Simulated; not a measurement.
# Cd2Cu2O6, r2SCAN: a self-consistent calculation at fixed positions

Program: an electronic-structure code (development build), plane waves with its own PAW datasets. The cell is a known structure type with other elements put in, at an estimated volume. It was generated, and needn't be a real material.

## Input

Lengths are in Å, energies in eV and positions fractional. Keys for the starting density, mixing and convergence are left out.

```yaml
crystal:
  lattice:
    - [3.710181, 0.0, 0.0]
    - [0.0, 7.420362, 0.0]
    - [0.0, 0.0, 3.710181]
  atoms:
    - { symbol: Cd, position: [0.0, 0.0, 0.0] }
    - { symbol: Cd, position: [0.0, 0.5, 0.0] }
    - { symbol: Cu, position: [0.5, 0.25, 0.5] }
    - { symbol: Cu, position: [0.5, 0.75, 0.5] }
    - { symbol: O, position: [0.0, 0.0, 0.5] }
    - { symbol: O, position: [0.0, 0.5, 0.5] }
    - { symbol: O, position: [0.5, 0.0, 0.0] }
    - { symbol: O, position: [0.5, 0.5, 0.0] }
    - { symbol: O, position: [0.0, 0.25, 0.0] }
    - { symbol: O, position: [0.0, 0.75, 0.0] }
kpoints:
  mp_grid: { grid: [5, 3, 5], shift: [0.5, 0.5, 0.5] }
magnetization:
  spin_polarized: true
scf:
  occupations: { method: gaussian, width: 0.2283 }
hamiltonian:
  pseudopotentials: { kind: paw }
  xc: r2scan
basis:
  ecutwfc: 500
```

## Result

- Free energy: -33186.5207 eV per cell, -3318.6521 eV per atom (its zero depends on the PAW datasets)
- Energy extrapolated to zero smearing: -33186.3982 eV per cell
- Valence electrons: 114
- k-points at the start of the run: 12
- Spin: collinear
- Total spin moment of the cell: about 1.7 μB

Electrons near each atom are the smooth valence density's integral over a sphere (radii in Å: Cd 1.40, Cu 1.40, O 0.95). The spheres may overlap, only waves up to 11 Å⁻¹ are summed, and the values aren't ionic charges. The spin moments are the program's own, from other spheres that don't overlap.

| Atom | Electrons | Spin moment, μB |
|---|---|---|
| Cd 1 | 20.92 | 0.02 |
| Cd 2 | 20.92 | 0.02 |
| Cu 3 | 17.84 | 0.42 |
| Cu 4 | 17.84 | 0.42 |
| O 5 | 5.78 | 0.14 |
| O 6 | 5.78 | 0.14 |
| O 7 | 5.78 | 0.14 |
| O 8 | 5.78 | 0.14 |
| O 9 | 5.78 | 0.13 |
| O 10 | 5.78 | 0.13 |

Long-wave Fourier components of the smooth valence density, as its integral over the cell times exp(-iG·r), in electrons:

| h k l | d, Å | Re | Im |
|---|---|---|---|
| 0 0 1 | 3.710 | 8.54 | 0.00 |
| 0 2 0 | 3.710 | 8.54 | 0.00 |
| 1 0 0 | 3.710 | 8.54 | 0.00 |
| 0 2 1 | 2.623 | 43.1 | 0.00 |
| 0 2 -1 | 2.623 | 43.1 | 0.00 |
| 1 0 1 | 2.623 | 43.1 | 0.00 |
| 1 0 -1 | 2.623 | 43.1 | 0.00 |
| 1 2 0 | 2.623 | 43.1 | 0.00 |
| 1 -2 0 | 2.623 | 43.1 | 0.00 |
| 1 2 1 | 2.142 | -24.0 | 0.00 |
| 1 2 -1 | 2.142 | -24.0 | 0.00 |
| 1 -2 1 | 2.142 | -24.0 | 0.00 |
| 1 -2 -1 | 2.142 | -24.0 | 0.00 |
| 0 0 2 | 1.855 | 54.7 | 0.00 |

This state isn't known to be the ground state.
